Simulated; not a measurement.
# Br8PdHg2Rb2Cl, a composed functional: a self-consistent calculation at fixed positions

Program: an electronic-structure code (development build), plane waves with its own PAW datasets. The cell is a crystal's, with a point defect. It was generated, and needn't be a real material.

## Input

Lengths are in Å, energies in eV and positions fractional. Keys for the starting density, mixing and convergence are left out.

```yaml
crystal:
  lattice:
    - [5.918557, 3.566451, 0.052577]
    - [6.018644, -3.733598, 0.070193]
    - [3.344075, -0.024256, -9.603426]
  atoms:
    - { symbol: Br, position: [0.913415, 0.904617, 0.698721] }
    - { symbol: Br, position: [0.072731, 0.08796, 0.307377] }
    - { symbol: Pd, position: [0.996557, 0.007014, 0.000465] }
    - { symbol: Br, position: [0.354729, 0.335052, 0.491761] }
    - { symbol: Br, position: [0.648583, 0.650399, 0.492381] }
    - { symbol: Br, position: [0.898894, 0.376256, 0.876088] }
    - { symbol: Br, position: [0.625619, 0.102386, 0.134614] }
    - { symbol: Br, position: [0.097116, 0.627378, 0.135063] }
    - { symbol: Br, position: [0.369385, 0.897308, 0.859234] }
    - { symbol: Hg, position: [0.123363, 0.136076, 0.605824] }
    - { symbol: Hg, position: [0.871934, 0.855189, 0.391004] }
    - { symbol: Rb, position: [0.387915, 0.396067, 0.826202] }
    - { symbol: Rb, position: [0.607117, 0.603942, 0.158898] }
    - { symbol: Cl, position: [0.709078, 0.262825, 0.516415] }
kpoints:
  mp_grid: { grid: [3, 3, 2], shift: [0.5, 0.5, 0.5] }
magnetization:
  spin_polarized: false
scf:
  occupations: { method: fermi_dirac }
  lower_state_search: "off"
hamiltonian:
  pseudopotentials: { kind: paw }
  xc: { exchange: pbe, correlation: pbe }
basis:
  ecutwfc: 420
```

## Result

- Free energy: -64487.0863 eV per cell, -4606.2204 eV per atom (its zero depends on the PAW datasets)
- Energy extrapolated to zero smearing: -64487.0002 eV per cell
- Valence electrons: 139
- k-points at the start of the run: 9
- Spin: not polarised

Electrons near each atom are the smooth valence density's integral over a sphere (radii in Å: Br 1.40, Pd 1.40, Hg 1.40, Rb 1.40, Cl 1.28). The spheres may overlap, only waves up to 11 Å⁻¹ are summed, and the values aren't ionic charges.

| Atom | Electrons |
|---|---|
| Br 1 | 6.09 |
| Br 2 | 6.11 |
| Pd 3 | 17.29 |
| Br 4 | 6.15 |
| Br 5 | 6.15 |
| Br 6 | 6.11 |
| Br 7 | 6.11 |
| Br 8 | 6.08 |
| Br 9 | 6.10 |
| Hg 10 | 18.55 |
| Hg 11 | 18.59 |
| Rb 12 | 7.45 |
| Rb 13 | 7.45 |
| Cl 14 | 6.29 |

Long-wave Fourier components of the smooth valence density, as its integral over the cell times exp(-iG·r), in electrons:

| h k l | d, Å | Re | Im |
|---|---|---|---|
| 0 0 1 | 9.637 | -10.6 | 0.00 |
| 0 1 0 | 6.211 | 31.0 | -5.90 |
| 1 0 0 | 6.056 | 32.6 | 6.78 |
| 1 1 1 | 5.742 | 31.1 | -0.28 |
| 0 1 1 | 5.683 | 16.2 | 5.43 |
| 1 1 0 | 5.655 | 19.4 | 0.71 |
| 1 0 1 | 5.586 | 16.0 | -5.28 |
| 0 1 -1 | 4.855 | -21.4 | 4.34 |
| 0 0 2 | 4.819 | 21.0 | -0.39 |
| 1 0 -1 | 4.767 | -20.0 | -4.22 |
| 1 1 2 | 4.432 | -5.88 | -4.32 |
| 1 1 -1 | 4.314 | -2.04 | -2.27 |
| 0 1 2 | 4.169 | -2.78 | -6.63 |
| 1 0 2 | 4.139 | 1.17 | 5.92 |

This state isn't known to be the ground state.
